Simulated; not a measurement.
# LuS2Cs, PBE: a self-consistent calculation at fixed positions

Program: an electronic-structure code (development build), plane waves with its own PAW datasets. The cell is a known structure type with other elements put in, then strained and with its atoms displaced. It was generated, and needn't be a real material.

## Input

Lengths are in Å, energies in eV and positions fractional. Keys for the starting density, mixing and convergence are left out.

```yaml
crystal:
  lattice:
    - [1.98279, 3.529897, 0.075386]
    - [-2.124922, 3.611957, -0.044334]
    - [0.275738, -2.346421, 7.411765]
  atoms:
    - { symbol: Lu, position: [0.490368, 0.510694, 0.481243] }
    - { symbol: S, position: [0.413793, 0.172036, 0.744659] }
    - { symbol: S, position: [0.778841, 0.699802, 0.3247] }
    - { symbol: Cs, position: [0.984321, 0.04308, 0.024716] }
kpoints:
  mp_grid: { grid: [5, 5, 3], shift: [0.5, 0.5, 0.5] }
magnetization:
  spin_polarized: false
scf:
  occupations: { method: fermi_dirac }
  lower_state_search: "off"
hamiltonian:
  pseudopotentials: { kind: paw }
  xc: pbe
basis:
  ecutwfc: 420
```

## Result

- Free energy: -22212.2719 eV per cell, -5553.0680 eV per atom (its zero depends on the PAW datasets)
- Energy extrapolated to zero smearing: -22212.2718 eV per cell
- Valence electrons: 46
- k-points at the start of the run: 38
- Spin: not polarised

Electrons near each atom are the smooth valence density's integral over a sphere (radii in Å: Lu 1.40, S 1.32, Cs 1.40). The spheres may overlap, only waves up to 11 Å⁻¹ are summed, and the values aren't ionic charges.

| Atom | Electrons |
|---|---|
| Lu 1 | 22.84 |
| S 2 | 5.31 |
| S 3 | 5.54 |
| Cs 4 | 6.79 |

Long-wave Fourier components of the smooth valence density, as its integral over the cell times exp(-iG·r), in electrons:

| h k l | d, Å | Re | Im |
|---|---|---|---|
| 0 0 1 | 7.412 | -18.2 | -3.13 |
| 0 0 2 | 3.706 | 16.8 | 5.80 |
| 0 1 0 | 3.545 | -14.2 | 0.46 |
| 1 1 -1 | 3.518 | -10.6 | 2.31 |
| 0 1 -1 | 3.490 | 16.7 | -7.77 |
| 1 0 0 | 3.483 | -16.8 | 0.83 |
| 1 1 0 | 3.409 | 15.9 | 0.41 |
| 1 0 -1 | 3.281 | 16.9 | 1.67 |
| 1 0 1 | 3.037 | 23.8 | -1.15 |
| 1 1 -2 | 2.989 | 23.0 | -2.78 |
| 0 1 1 | 2.969 | 24.7 | 0.57 |
| 0 1 -2 | 2.875 | -11.9 | 6.70 |
| 1 1 1 | 2.798 | -14.3 | -2.49 |
| 1 0 -2 | 2.675 | -10.3 | 3.09 |

This state isn't known to be the ground state.
